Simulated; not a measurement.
# Cs2Gd2Zn2Se6, PBE: a self-consistent calculation at fixed positions

Program: an electronic-structure code (development build), plane waves with its own PAW datasets. The cell is strained, with displaced atoms. It was generated, and needn't be a real material.

## Input

Lengths are in Å, energies in eV and positions fractional. Keys for the starting density, mixing and convergence are left out.

```yaml
crystal:
  lattice:
    - [4.242202, -0.045334, -0.040555]
    - [2.206828, -8.046156, -0.030901]
    - [0.107108, -0.014837, -11.097648]
  atoms:
    - { symbol: Cs, position: [0.738821, 0.494632, 0.740114] }
    - { symbol: Cs, position: [0.265732, 0.463316, 0.237235] }
    - { symbol: Gd, position: [0.971402, 0.016249, 0.017382] }
    - { symbol: Gd, position: [0.051406, 0.98078, 0.48758] }
    - { symbol: Zn, position: [0.470238, 0.087683, 0.718335] }
    - { symbol: Zn, position: [0.565906, 0.932068, 0.261004] }
    - { symbol: Se, position: [0.426867, 0.252044, 0.940676] }
    - { symbol: Se, position: [0.590958, 0.764063, 0.431919] }
    - { symbol: Se, position: [0.611792, 0.740408, 0.043093] }
    - { symbol: Se, position: [0.416087, 0.220183, 0.557138] }
    - { symbol: Se, position: [0.107457, 0.874367, 0.747985] }
    - { symbol: Se, position: [0.933161, 0.096493, 0.262839] }
kpoints:
  mp_grid: { grid: [5, 3, 2], shift: [0.0, 0.5, 0.0] }
magnetization:
  spin_polarized: false
scf:
  occupations: { method: fermi_dirac }
  lower_state_search: "off"
hamiltonian:
  pseudopotentials: { kind: paw }
  xc: pbe
basis:
  ecutwfc: 420
```

## Result

- Free energy: -69458.6333 eV per cell, -5788.2194 eV per atom (its zero depends on the PAW datasets)
- Energy extrapolated to zero smearing: -69457.7664 eV per cell
- Valence electrons: 174
- k-points at the start of the run: 16
- Spin: not polarised

Electrons near each atom are the smooth valence density's integral over a sphere (radii in Å: Cs 1.40, Gd 1.40, Zn 1.40, Se 1.40). The spheres may overlap, only waves up to 11 Å⁻¹ are summed, and the values aren't ionic charges.

| Atom | Electrons |
|---|---|
| Cs 1 | 6.69 |
| Cs 2 | 6.70 |
| Gd 3 | 15.76 |
| Gd 4 | 15.91 |
| Zn 5 | 11.43 |
| Zn 6 | 11.33 |
| Se 7 | 14.99 |
| Se 8 | 15.17 |
| Se 9 | 14.88 |
| Se 10 | 15.28 |
| Se 11 | 14.94 |
| Se 12 | 15.24 |

Long-wave Fourier components of the smooth valence density, as its integral over the cell times exp(-iG·r), in electrons:

| h k l | d, Å | Re | Im |
|---|---|---|---|
| 0 0 1 | 11.096 | -3.62 | -2.74 |
| 0 1 0 | 8.022 | 63.6 | -0.51 |
| 0 1 1 | 6.508 | 1.89 | -6.45 |
| 0 1 -1 | 6.494 | -19.0 | 3.38 |
| 0 0 2 | 5.548 | 11.2 | 0.28 |
| 0 1 2 | 4.568 | -2.75 | 0.48 |
| 0 1 -2 | 4.558 | 6.53 | 1.10 |
| 1 1 0 | 4.122 | 2.73 | 1.65 |
| 1 0 0 | 4.079 | -15.6 | 0.59 |
| 0 2 0 | 4.011 | -1.14 | -1.23 |
| 1 1 1 | 3.888 | -8.91 | 4.72 |
| 1 0 1 | 3.850 | 20.5 | 2.52 |
| 1 1 -1 | 3.840 | 16.4 | 4.71 |
| 1 0 -1 | 3.806 | -16.9 | 12.8 |

This state isn't known to be the ground state.
